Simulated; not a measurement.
# Lu2As2O8, r2SCAN: a self-consistent calculation at fixed positions

Program: an electronic-structure code (development build), plane waves with its own PAW datasets. The cell is a known structure type with other elements put in, at an estimated volume. It was generated, and needn't be a real material.

## Input

Lengths are in Å, energies in eV and positions fractional. Keys for the starting density, mixing and convergence are left out.

```yaml
crystal:
  lattice:
    - [-3.445324, 3.445324, 3.025468]
    - [3.445324, -3.445324, 3.025468]
    - [3.445324, 3.445324, -3.025468]
  atoms:
    - { symbol: Lu, position: [0.875, 0.125, 0.75] }
    - { symbol: Lu, position: [0.125, 0.875, 0.25] }
    - { symbol: As, position: [0.625, 0.375, 0.25] }
    - { symbol: As, position: [0.375, 0.625, 0.75] }
    - { symbol: O, position: [0.6427, 0.2167, 0.426] }
    - { symbol: O, position: [0.2167, 0.2907, 0.574] }
    - { symbol: O, position: [0.2907, 0.2167, 0.074] }
    - { symbol: O, position: [0.2167, 0.6427, 0.926] }
    - { symbol: O, position: [0.3573, 0.7833, 0.574] }
    - { symbol: O, position: [0.7833, 0.3573, 0.074] }
    - { symbol: O, position: [0.7093, 0.7833, 0.926] }
    - { symbol: O, position: [0.7833, 0.7093, 0.426] }
kpoints:
  mp_grid: { grid: [4, 4, 4], shift: [0.0, 0.0, 0.0] }
magnetization:
  spin_polarized: false
scf:
  occupations: { method: cold, width: 0.152 }
  lower_state_search: "off"
hamiltonian:
  pseudopotentials: { kind: paw }
  xc: r2scan
basis:
  ecutwfc: 500
```

## Result

- Free energy: -43771.2540 eV per cell, -3647.6045 eV per atom (its zero depends on the PAW datasets)
- Energy extrapolated to zero smearing: -43771.2540 eV per cell
- Valence electrons: 128
- k-points at the start of the run: 13
- Spin: not polarised

Electrons near each atom are the smooth valence density's integral over a sphere (radii in Å: Lu 1.40, As 1.40, O 0.95). The spheres may overlap, only waves up to 11 Å⁻¹ are summed, and the values aren't ionic charges.

| Atom | Electrons |
|---|---|
| Lu 1 | 22.84 |
| Lu 2 | 22.84 |
| As 3 | 19.45 |
| As 4 | 19.45 |
| O 5 | 6.06 |
| O 6 | 6.06 |
| O 7 | 6.06 |
| O 8 | 6.06 |
| O 9 | 6.06 |
| O 10 | 6.06 |
| O 11 | 6.06 |
| O 12 | 6.06 |

Long-wave Fourier components of the smooth valence density, as its integral over the cell times exp(-iG·r), in electrons:

| h k l | d, Å | Re | Im |
|---|---|---|---|
| 0 1 0 | 4.547 | 7.14 | 0.00 |
| 0 1 -1 | 4.547 | -7.14 | 0.00 |
| 1 0 0 | 4.547 | 7.14 | 0.00 |
| 1 0 -1 | 4.547 | 7.14 | 0.00 |
| 1 -1 1 | 3.445 | -65.8 | 0.00 |
| 1 -1 -1 | 3.445 | 65.8 | 0.00 |
| 0 1 1 | 2.746 | 0.30 | 0.00 |
| 0 1 -2 | 2.746 | -0.30 | 0.00 |
| 1 0 1 | 2.746 | -0.30 | 0.00 |
| 1 0 -2 | 2.746 | -0.30 | 0.00 |
| 1 -2 0 | 2.746 | -0.30 | 0.00 |
| 1 -2 1 | 2.746 | -0.30 | 0.00 |
| 2 -1 0 | 2.746 | -0.30 | 0.00 |
| 2 -1 -1 | 2.746 | 0.30 | 0.00 |

This state isn't known to be the ground state.
